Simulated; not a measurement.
# Eu2MnH6, r2SCAN +U: a self-consistent calculation at fixed positions

Program: an electronic-structure code (development build), plane waves with its own PAW datasets. The cell is a known structure type with other elements put in, at an estimated volume. It was generated, and needn't be a real material.

## Input

Lengths are in Å, energies in eV and positions fractional. Keys for the starting density, mixing and convergence are left out.

```yaml
crystal:
  lattice:
    - [5.4154066, 0.0, 0.0]
    - [-2.7077033, 4.68988246, 0.0]
    - [0.0, 0.0, 4.03274909]
  atoms:
    - { symbol: Eu, position: [0.3333, 0.6667, 0.2641] }
    - { symbol: Eu, position: [0.6667, 0.3333, 0.7359] }
    - { symbol: Mn, position: [0.0, 0.0, 0.0] }
    - { symbol: H, position: [0.8221, 0.1779, 0.243] }
    - { symbol: H, position: [0.8221, 0.6442, 0.243] }
    - { symbol: H, position: [0.3558, 0.1779, 0.243] }
    - { symbol: H, position: [0.1779, 0.8221, 0.757] }
    - { symbol: H, position: [0.6442, 0.8221, 0.757] }
    - { symbol: H, position: [0.1779, 0.3558, 0.757] }
kpoints:
  mp_grid: { grid: [4, 4, 5], shift: [0.0, 0.0, 0.5] }
magnetization:
  spin_polarized: true
scf:
  occupations: { method: methfessel_paxton, width: 0.0918 }
hamiltonian:
  pseudopotentials: { kind: paw }
  xc: r2scan
  hubbard: { projectors: atomic, sites: [{ species: Mn, l: d, u_eff: 4.66 }] }
basis:
  ecutwfc: 500
```

## Result

- Free energy: -21563.1871 eV per cell, -2395.9097 eV per atom (its zero depends on the PAW datasets)
- Energy extrapolated to zero smearing: -21563.1871 eV per cell
- Valence electrons: 55
- k-points at the start of the run: 27
- Spin: collinear
- Total spin moment of the cell: about 19.0 μB

Electrons near each atom are the smooth valence density's integral over a sphere (radii in Å: Eu 1.40, Mn 1.40, H 0.66). The spheres may overlap, only waves up to 11 Å⁻¹ are summed, and the values aren't ionic charges. The spin moments are the program's own, from other spheres that don't overlap.

| Atom | Electrons | Spin moment, μB |
|---|---|---|
| Eu 1 | 14.85 | 6.71 |
| Eu 2 | 14.85 | 6.71 |
| Mn 3 | 14.07 | 3.87 |
| H 4 | 0.67 | -0.01 |
| H 5 | 0.67 | -0.01 |
| H 6 | 0.67 | -0.01 |
| H 7 | 0.67 | -0.01 |
| H 8 | 0.67 | -0.01 |
| H 9 | 0.67 | -0.01 |

Eigenvalues of the Hubbard occupation matrices (spin up; spin down):

- Mn 3 3d: 0.99 0.99 1.00 1.00 1.00; 0.01 0.01 0.01 0.23 0.23

Long-wave Fourier components of the smooth valence density, as its integral over the cell times exp(-iG·r), in electrons:

| h k l | d, Å | Re | Im |
|---|---|---|---|
| 0 1 0 | 4.690 | -0.03 | 0.00 |
| 1 0 0 | 4.690 | -0.03 | 0.00 |
| 1 -1 0 | 4.690 | -0.04 | 0.00 |
| 0 0 1 | 4.033 | 10.0 | 0.00 |
| 0 1 1 | 3.058 | 26.8 | 0.00 |
| 0 1 -1 | 3.058 | -4.26 | 0.00 |
| 1 0 1 | 3.058 | -4.26 | 0.00 |
| 1 0 -1 | 3.058 | 26.8 | 0.00 |
| 1 -1 1 | 3.058 | 26.8 | 0.00 |
| 1 -1 -1 | 3.058 | -4.25 | 0.00 |
| 1 1 0 | 2.708 | 26.1 | 0.00 |
| 1 -2 0 | 2.708 | 26.1 | 0.00 |
| 2 -1 0 | 2.708 | 26.1 | 0.00 |
| 0 2 0 | 2.345 | -0.76 | 0.00 |

This state isn't known to be the ground state.
